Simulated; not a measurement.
# CsCrP2S7, PBE: a self-consistent calculation at fixed positions

Program: an electronic-structure code (development build), plane waves with its own PAW datasets. The cell is strained, with displaced atoms. It was generated, and needn't be a real material.

## Input

Lengths are in Å, energies in eV and positions fractional. Keys for the starting density, mixing and convergence are left out.

```yaml
crystal:
  lattice:
    - [4.429323, 4.889004, -0.010795]
    - [4.433056, -4.892363, -0.015666]
    - [0.938688, -0.003762, -6.875081]
  atoms:
    - { symbol: Cs, position: [0.897362, 0.089867, 0.996956] }
    - { symbol: Cr, position: [0.493848, 0.505692, 0.491891] }
    - { symbol: P, position: [0.932596, 0.65983, 0.549571] }
    - { symbol: P, position: [0.32906, 0.042419, 0.423409] }
    - { symbol: S, position: [0.654612, 0.639146, 0.76355] }
    - { symbol: S, position: [0.374228, 0.319625, 0.225063] }
    - { symbol: S, position: [0.837299, 0.516771, 0.330769] }
    - { symbol: S, position: [0.489796, 0.168258, 0.674549] }
    - { symbol: S, position: [0.169817, 0.551713, 0.710969] }
    - { symbol: S, position: [0.459182, 0.825692, 0.275464] }
    - { symbol: S, position: [0.005768, 0.004283, 0.502769] }
kpoints:
  mp_grid: { grid: [3, 3, 3], shift: [0.0, 0.5, 0.5] }
magnetization:
  spin_polarized: false
scf:
  occupations: { method: fermi_dirac }
  lower_state_search: "off"
hamiltonian:
  pseudopotentials: { kind: paw }
  xc: pbe
basis:
  ecutwfc: 420
```

## Result

- Free energy: -16878.3961 eV per cell, -1534.3996 eV per atom (its zero depends on the PAW datasets)
- Energy extrapolated to zero smearing: -16878.2351 eV per cell
- Valence electrons: 75
- k-points at the start of the run: 14
- Spin: not polarised

Electrons near each atom are the smooth valence density's integral over a sphere (radii in Å: Cs 1.40, Cr 1.40, P 1.39, S 1.32). The spheres may overlap, only waves up to 11 Å⁻¹ are summed, and the values aren't ionic charges.

| Atom | Electrons |
|---|---|
| Cs 1 | 6.68 |
| Cr 2 | 13.24 |
| P 3 | 5.10 |
| P 4 | 5.04 |
| S 5 | 5.24 |
| S 6 | 5.30 |
| S 7 | 5.47 |
| S 8 | 5.19 |
| S 9 | 5.29 |
| S 10 | 5.39 |
| S 11 | 5.37 |

Long-wave Fourier components of the smooth valence density, as its integral over the cell times exp(-iG·r), in electrons:

| h k l | d, Å | Re | Im |
|---|---|---|---|
| 0 0 1 | 6.872 | -23.8 | -0.94 |
| 0 1 0 | 6.535 | -10.5 | 0.40 |
| 1 0 0 | 6.531 | -11.7 | 0.45 |
| 0 1 1 | 5.001 | 10.3 | -7.52 |
| 1 0 1 | 4.996 | 8.53 | 7.89 |
| 1 -1 0 | 4.891 | 15.3 | -3.75 |
| 1 0 -1 | 4.510 | 12.7 | 1.00 |
| 0 1 -1 | 4.508 | 14.0 | -2.26 |
| 1 1 0 | 4.389 | 6.99 | -0.15 |
| 1 -1 -1 | 3.986 | -7.65 | 10.4 |
| 1 -1 1 | 3.983 | -9.51 | 9.73 |
| 1 1 1 | 3.955 | -11.0 | 1.17 |
| 1 1 -1 | 3.487 | 0.93 | 0.45 |
| 0 0 2 | 3.436 | 4.22 | 0.74 |

This state isn't known to be the ground state.
